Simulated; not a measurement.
# In4O8Cd2, PBE: a self-consistent calculation at fixed positions

Program: an electronic-structure code (development build), plane waves with its own PAW datasets. The cell is strained, with displaced atoms. It was generated, and needn't be a real material.

## Input

Lengths are in Å, energies in eV and positions fractional. Keys for the starting density, mixing and convergence are left out.

```yaml
crystal:
  lattice:
    - [-0.146922, 4.498167, 4.436602]
    - [4.51662, -0.11093, 4.400611]
    - [4.464071, 4.409626, -0.058382]
  atoms:
    - { symbol: In, position: [0.621364, 0.608811, 0.627987] }
    - { symbol: In, position: [0.128681, 0.648318, 0.637397] }
    - { symbol: In, position: [0.560127, 0.635473, 0.113159] }
    - { symbol: In, position: [0.640292, 0.157368, 0.559664] }
    - { symbol: O, position: [0.870017, 0.891174, 0.843186] }
    - { symbol: O, position: [0.829607, 0.382663, 0.434497] }
    - { symbol: O, position: [0.890582, 0.845461, 0.419951] }
    - { symbol: O, position: [0.395323, 0.842162, 0.404475] }
    - { symbol: O, position: [0.394332, 0.858252, 0.924699] }
    - { symbol: O, position: [0.405807, 0.408767, 0.304342] }
    - { symbol: O, position: [0.81062, 0.382275, 0.927104] }
    - { symbol: O, position: [0.395359, 0.376059, 0.83778] }
    - { symbol: Cd, position: [0.97919, 0.981013, 0.017717] }
    - { symbol: Cd, position: [0.25078, 0.16891, 0.28302] }
kpoints:
  mp_grid: { grid: [4, 4, 4], shift: [0.0, 0.5, 0.0] }
magnetization:
  spin_polarized: false
scf:
  occupations: { method: fermi_dirac }
  lower_state_search: "off"
hamiltonian:
  pseudopotentials: { kind: paw }
  xc: pbe
basis:
  ecutwfc: 420
```

## Result

- Free energy: -43429.0227 eV per cell, -3102.0731 eV per atom (its zero depends on the PAW datasets)
- Energy extrapolated to zero smearing: -43429.0218 eV per cell
- Valence electrons: 140
- k-points at the start of the run: 32
- Spin: not polarised

Electrons near each atom are the smooth valence density's integral over a sphere (radii in Å: In 1.40, O 0.95, Cd 1.40). The spheres may overlap, only waves up to 11 Å⁻¹ are summed, and the values aren't ionic charges.

| Atom | Electrons |
|---|---|
| In 1 | 12.05 |
| In 2 | 11.77 |
| In 3 | 13.48 |
| In 4 | 11.80 |
| O 5 | 5.73 |
| O 6 | 5.80 |
| O 7 | 5.72 |
| O 8 | 5.94 |
| O 9 | 5.94 |
| O 10 | 5.86 |
| O 11 | 5.67 |
| O 12 | 5.68 |
| Cd 13 | 19.14 |
| Cd 14 | 19.32 |

Long-wave Fourier components of the smooth valence density, as its integral over the cell times exp(-iG·r), in electrons:

| h k l | d, Å | Re | Im |
|---|---|---|---|
| 1 0 0 | 5.305 | -4.66 | 1.02 |
| 0 1 0 | 5.250 | 7.04 | 3.76 |
| 0 0 1 | 5.172 | -2.59 | -5.08 |
| 1 1 1 | 5.082 | -2.48 | 2.16 |
| 0 1 1 | 4.560 | -2.27 | -4.78 |
| 1 0 1 | 4.506 | -5.61 | 3.45 |
| 1 1 0 | 4.447 | 16.7 | -3.83 |
| 1 -1 0 | 3.278 | 26.6 | -7.85 |
| 1 0 -1 | 3.218 | 26.1 | -3.51 |
| 0 1 -1 | 3.174 | 24.9 | 13.4 |
| 2 1 1 | 3.156 | 24.3 | 15.4 |
| 1 2 1 | 3.151 | 22.0 | 11.1 |
| 1 1 2 | 3.137 | 26.8 | -12.2 |
| 1 -1 -1 | 2.789 | 23.4 | 23.7 |

This state isn't known to be the ground state.
